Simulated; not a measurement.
# I6Sm2, PBE: a self-consistent calculation at fixed positions

Program: an electronic-structure code (development build), plane waves with its own PAW datasets. The cell is a known structure type with other elements put in, then strained and with its atoms displaced. It was generated, and needn't be a real material.

## Input

Lengths are in Å, energies in eV and positions fractional. Keys for the starting density, mixing and convergence are left out.

```yaml
crystal:
  lattice:
    - [7.415866, 0.004638, 0.008578]
    - [-3.703917, 6.356895, -0.007168]
    - [-3.69862, 2.114328, 6.803206]
  atoms:
    - { symbol: I, position: [0.081105, 0.594433, 0.254099] }
    - { symbol: I, position: [0.393639, 0.20926, 0.26751] }
    - { symbol: I, position: [0.777652, 0.94932, 0.23381] }
    - { symbol: I, position: [0.953017, 0.415481, 0.742547] }
    - { symbol: I, position: [0.557518, 0.746984, 0.748406] }
    - { symbol: I, position: [0.237361, 0.064062, 0.75305] }
    - { symbol: Sm, position: [0.219737, 0.844286, 0.521027] }
    - { symbol: Sm, position: [0.835399, 0.175405, 0.485117] }
kpoints:
  mp_grid: { grid: [3, 3, 3], shift: [0.5, 0.5, 0.0] }
magnetization:
  spin_polarized: true
scf:
  occupations: { method: fermi_dirac }
hamiltonian:
  pseudopotentials: { kind: paw }
  xc: pbe
basis:
  ecutwfc: 420
```

## Result

- Free energy: -61574.5818 eV per cell, -7696.8227 eV per atom (its zero depends on the PAW datasets)
- Energy extrapolated to zero smearing: -61574.3895 eV per cell
- Valence electrons: 134
- k-points at the start of the run: 14
- Spin: collinear
- Total spin moment of the cell: about 10.0 μB

Electrons near each atom are the smooth valence density's integral over a sphere (radii in Å: I 1.40, Sm 1.40). The spheres may overlap, only waves up to 11 Å⁻¹ are summed, and the values aren't ionic charges. The spin moments are the program's own, from other spheres that don't overlap.

| Atom | Electrons | Spin moment, μB |
|---|---|---|
| I 1 | 15.18 | -0.09 |
| I 2 | 15.25 | -0.07 |
| I 3 | 15.14 | -0.11 |
| I 4 | 15.18 | -0.10 |
| I 5 | 15.26 | -0.06 |
| I 6 | 15.17 | -0.09 |
| Sm 7 | 14.02 | 5.11 |
| Sm 8 | 13.77 | 5.31 |

Long-wave Fourier components of the smooth valence density, as its integral over the cell times exp(-iG·r), in electrons:

| h k l | d, Å | Re | Im |
|---|---|---|---|
| 0 0 1 | 6.808 | -28.4 | 0.67 |
| 1 0 0 | 6.119 | 14.6 | -8.68 |
| 1 -1 -1 | 6.105 | 21.1 | 1.15 |
| 0 1 0 | 6.073 | 19.5 | -0.69 |
| 1 -1 0 | 5.431 | -19.6 | 4.00 |
| 1 0 -1 | 5.425 | -14.1 | 6.26 |
| 0 1 1 | 5.396 | -15.7 | -1.63 |
| 1 0 1 | 3.997 | -1.74 | 0.85 |
| 1 -1 -2 | 3.987 | -11.7 | -1.89 |
| 0 1 -1 | 3.983 | -4.56 | 6.06 |
| 2 -1 -1 | 3.708 | -13.1 | -6.03 |
| 1 1 0 | 3.683 | -12.5 | -6.50 |
| 1 -2 -1 | 3.679 | -18.0 | 0.90 |
| 1 -1 1 | 3.448 | 10.3 | -0.20 |

This state isn't known to be the ground state. An open f shell has many self-consistent states, and a run often ends in a higher one.
